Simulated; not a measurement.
# RbTlN3O6, a composed functional: a self-consistent calculation at fixed positions

Program: an electronic-structure code (development build), plane waves with its own PAW datasets. The cell is a known structure type with other elements put in, at an estimated volume. It was generated, and needn't be a real material.

## Input

Lengths are in Å, energies in eV and positions fractional. Keys for the starting density, mixing and convergence are left out.

```yaml
crystal:
  lattice:
    - [5.511787, 0.0, 0.0]
    - [0.0, 5.511787, 0.0]
    - [0.0, 0.0, 5.511787]
  atoms:
    - { symbol: Rb, position: [0.0, 0.0, 0.0] }
    - { symbol: Tl, position: [0.5, 0.5, 0.5] }
    - { symbol: "N", position: [0.0, 0.5, 0.5] }
    - { symbol: "N", position: [0.5, 0.0, 0.5] }
    - { symbol: "N", position: [0.5, 0.5, 0.0] }
    - { symbol: O, position: [0.0, 0.24, 0.5] }
    - { symbol: O, position: [0.0, 0.76, 0.5] }
    - { symbol: O, position: [0.5, 0.0, 0.24] }
    - { symbol: O, position: [0.5, 0.0, 0.76] }
    - { symbol: O, position: [0.24, 0.5, 0.0] }
    - { symbol: O, position: [0.76, 0.5, 0.0] }
kpoints:
  mp_grid: { grid: [3, 3, 3], shift: [0.5, 0.5, 0.5] }
magnetization:
  spin_polarized: false
scf:
  occupations: { method: fermi_dirac }
  lower_state_search: "off"
hamiltonian:
  pseudopotentials: { kind: paw }
  xc: { exchange: r2scan, correlation: pbe }
basis:
  ecutwfc: 500
```

## Result

- Free energy: -19274.7118 eV per cell, -1752.2465 eV per atom (its zero depends on the PAW datasets)
- Energy extrapolated to zero smearing: -19274.4712 eV per cell
- Valence electrons: 73
- k-points at the start of the run: 4
- Spin: not polarised

Electrons near each atom are the smooth valence density's integral over a sphere (radii in Å: Rb 1.40, Tl 1.40, N 1.02, O 0.95). The spheres may overlap, only waves up to 11 Å⁻¹ are summed, and the values aren't ionic charges.

| Atom | Electrons |
|---|---|
| Rb 1 | 7.47 |
| Tl 2 | 11.14 |
| N 3 | 4.97 |
| N 4 | 4.97 |
| N 5 | 4.97 |
| O 6 | 5.54 |
| O 7 | 5.54 |
| O 8 | 5.54 |
| O 9 | 5.54 |
| O 10 | 5.54 |
| O 11 | 5.54 |

Long-wave Fourier components of the smooth valence density, as its integral over the cell times exp(-iG·r), in electrons:

| h k l | d, Å | Re | Im |
|---|---|---|---|
| 0 0 1 | 5.512 | -7.20 | 0.00 |
| 0 1 0 | 5.512 | -7.20 | 0.00 |
| 1 0 0 | 5.512 | -7.20 | 0.00 |
| 0 1 1 | 3.897 | 0.54 | 0.00 |
| 0 1 -1 | 3.897 | 0.54 | 0.00 |
| 1 0 1 | 3.897 | 0.54 | 0.00 |
| 1 0 -1 | 3.897 | 0.54 | 0.00 |
| 1 1 0 | 3.897 | 0.54 | 0.00 |
| 1 -1 0 | 3.897 | 0.54 | 0.00 |
| 1 1 1 | 3.182 | 5.21 | 0.00 |
| 1 1 -1 | 3.182 | 5.21 | 0.00 |
| 1 -1 1 | 3.182 | 5.21 | 0.00 |
| 1 -1 -1 | 3.182 | 5.21 | 0.00 |
| 0 0 2 | 2.756 | 26.5 | 0.00 |

This state isn't known to be the ground state.
